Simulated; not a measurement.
# ZrP, a composed functional: a self-consistent calculation at fixed positions

Program: an electronic-structure code (development build), plane waves with its own PAW datasets. The system is an isolated atom, molecule or cluster in a periodic box.

## Input

Lengths are in Å, energies in eV and positions fractional. Keys for the starting density, mixing and convergence are left out.

```yaml
crystal:
  lattice:
    - [11.621468, 0.0, 0.0]
    - [0.0, 16.007575, 0.0]
    - [0.0, 0.0, 12.606282]
  atoms:
    - { symbol: Zr, position: [0.512854465, 0.348794104, 0.544632523], spin: 2.0 }
    - { symbol: P, position: [0.487145535, 0.651205896, 0.455367477], spin: 3.0 }
kpoints:
  mp_grid: { grid: [1, 1, 1], shift: [0.0, 0.0, 0.0] }
magnetization:
  spin_polarized: true
scf:
  occupations: { method: gaussian, width: 0.0908 }
hamiltonian:
  pseudopotentials: { kind: paw }
  xc:
    exchange: { pbe: { weight: 1.0, kappa: 0.63, mu: 0.1723 } }
    correlation: { pbe: { weight: 1.0, beta: 0.0547 } }
basis:
  ecutwfc: 420
```

## Result

- Free energy: -4892.4438 eV per cell, -2446.2219 eV per atom (its zero depends on the PAW datasets)
- Energy extrapolated to zero smearing: -4892.4436 eV per cell
- Valence electrons: 17
- k-points at the start of the run: 1
- Spin: collinear
- Total spin moment of the cell: about -1.0 μB

Electrons near each atom are the smooth valence density's integral over a sphere (radii in Å: Zr 1.40, P 1.39). The spheres may overlap, only waves up to 11 Å⁻¹ are summed, and the values aren't ionic charges. The spin moments are the program's own, from other spheres that don't overlap.

| Atom | Electrons | Spin moment, μB |
|---|---|---|
| Zr 1 | 9.93 | -3.29 |
| P 2 | 3.76 | 2.64 |

Long-wave Fourier components of the smooth valence density, as its integral over the cell times exp(-iG·r), in electrons:

| h k l | d, Å | Re | Im |
|---|---|---|---|
| 0 1 0 | 16.008 | -9.57 | -5.31 |
| 0 0 1 | 12.606 | -15.5 | 1.78 |
| 1 0 0 | 11.621 | -15.9 | 0.52 |
| 0 1 1 | 9.904 | 12.2 | 3.90 |
| 0 1 -1 | 9.904 | 5.21 | 5.94 |
| 1 1 0 | 9.404 | 9.97 | 4.78 |
| 1 -1 0 | 9.404 | 7.94 | -5.36 |
| 1 0 1 | 8.545 | 14.1 | -2.18 |
| 1 0 -1 | 8.545 | 14.8 | 1.22 |
| 0 2 0 | 8.004 | -4.78 | 5.81 |
| 1 1 1 | 7.538 | -12.2 | -3.36 |
| 1 1 -1 | 7.538 | -6.00 | -5.52 |
| 1 -1 1 | 7.538 | -3.78 | 5.86 |
| 1 -1 -1 | 7.538 | -10.7 | 4.13 |

This state isn't known to be the ground state.
